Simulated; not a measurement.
# CoAg2O2, r2SCAN0: a self-consistent calculation at fixed positions

Program: an electronic-structure code (development build), plane waves with its own PAW datasets. The cell is a known structure type with other elements put in, then strained and with its atoms displaced. It was generated, and needn't be a real material.

## Input

Lengths are in Å, energies in eV and positions fractional. Keys for the starting density, mixing and convergence are left out.

```yaml
crystal:
  lattice:
    - [2.996793, 0.005092, -0.002649]
    - [-1.493987, 2.588516, -0.000531]
    - [-1.504194, 0.855264, 8.229181]
  atoms:
    - { symbol: Co, position: [0.93515, 0.008836, 0.030275], spin: 3.0 }
    - { symbol: Ag, position: [0.250269, 0.775451, 0.631057] }
    - { symbol: Ag, position: [0.828948, 0.280523, 0.371141] }
    - { symbol: O, position: [0.338078, 0.646281, 0.147472] }
    - { symbol: O, position: [0.628435, 0.420146, 0.874617] }
kpoints:
  mp_grid: { grid: [4, 4, 1], shift: [0, 0, 0] }
magnetization:
  spin_polarized: true
scf:
  occupations: { method: fermi_dirac }
hamiltonian:
  pseudopotentials: { kind: paw }
  xc: r2scan0
basis:
  ecutwfc: 500
```

## Result

The hybrid ran on the mesh above. Its density was then corrected to a 7×7×3 mesh, by adding the change that an r2SCAN run showed between the two meshes.

- Free energy: -21470.0624 eV per cell, -4294.0125 eV per atom (its zero depends on the PAW datasets)
- Energy extrapolated to zero smearing: -21470.0580 eV per cell
- Valence electrons: 67
- k-points at the start of the run: 10
- Spin: collinear
- Total spin moment of the cell: about 3.8 μB

Electrons near each atom are the smooth valence density's integral over a sphere (radii in Å: Co 1.39, Ag 1.40, O 0.95). The spheres may overlap, only waves up to 11 Å⁻¹ are summed, and the values aren't ionic charges. The spin moments are the program's own, from other spheres that don't overlap.

| Atom | Electrons | Spin moment, μB |
|---|---|---|
| Co 1 | 16.63 | 3.02 |
| Ag 2 | 18.00 | 0.01 |
| Ag 3 | 18.07 | 0.01 |
| O 4 | 5.76 | 0.28 |
| O 5 | 5.61 | 0.39 |

Long-wave Fourier components of the smooth valence density, as its integral over the cell times exp(-iG·r), in electrons:

| h k l | d, Å | Re | Im |
|---|---|---|---|
| 0 0 1 | 8.229 | -1.06 | -3.36 |
| 0 0 2 | 4.114 | 9.77 | -4.89 |
| 0 0 3 | 2.743 | 20.9 | -5.23 |
| 1 0 0 | 2.583 | 10.8 | 2.59 |
| 0 1 0 | 2.577 | 5.03 | 0.71 |
| 1 -1 -1 | 2.576 | 14.3 | 3.77 |
| 1 0 -1 | 2.543 | -7.94 | 11.2 |
| 0 1 1 | 2.535 | -4.71 | 0.20 |
| 1 -1 0 | 2.535 | -11.8 | 6.47 |
| 1 0 1 | 2.393 | 13.9 | -0.75 |
| 0 1 -1 | 2.390 | 18.6 | -0.11 |
| 1 -1 -2 | 2.389 | 6.51 | 4.51 |
| 1 0 -2 | 2.301 | 32.1 | 4.52 |
| 1 -1 1 | 2.293 | 31.8 | 2.79 |

This state isn't known to be the ground state. A hybrid can settle in a wrong state on a partly filled d or f shell, so these values are doubtful.
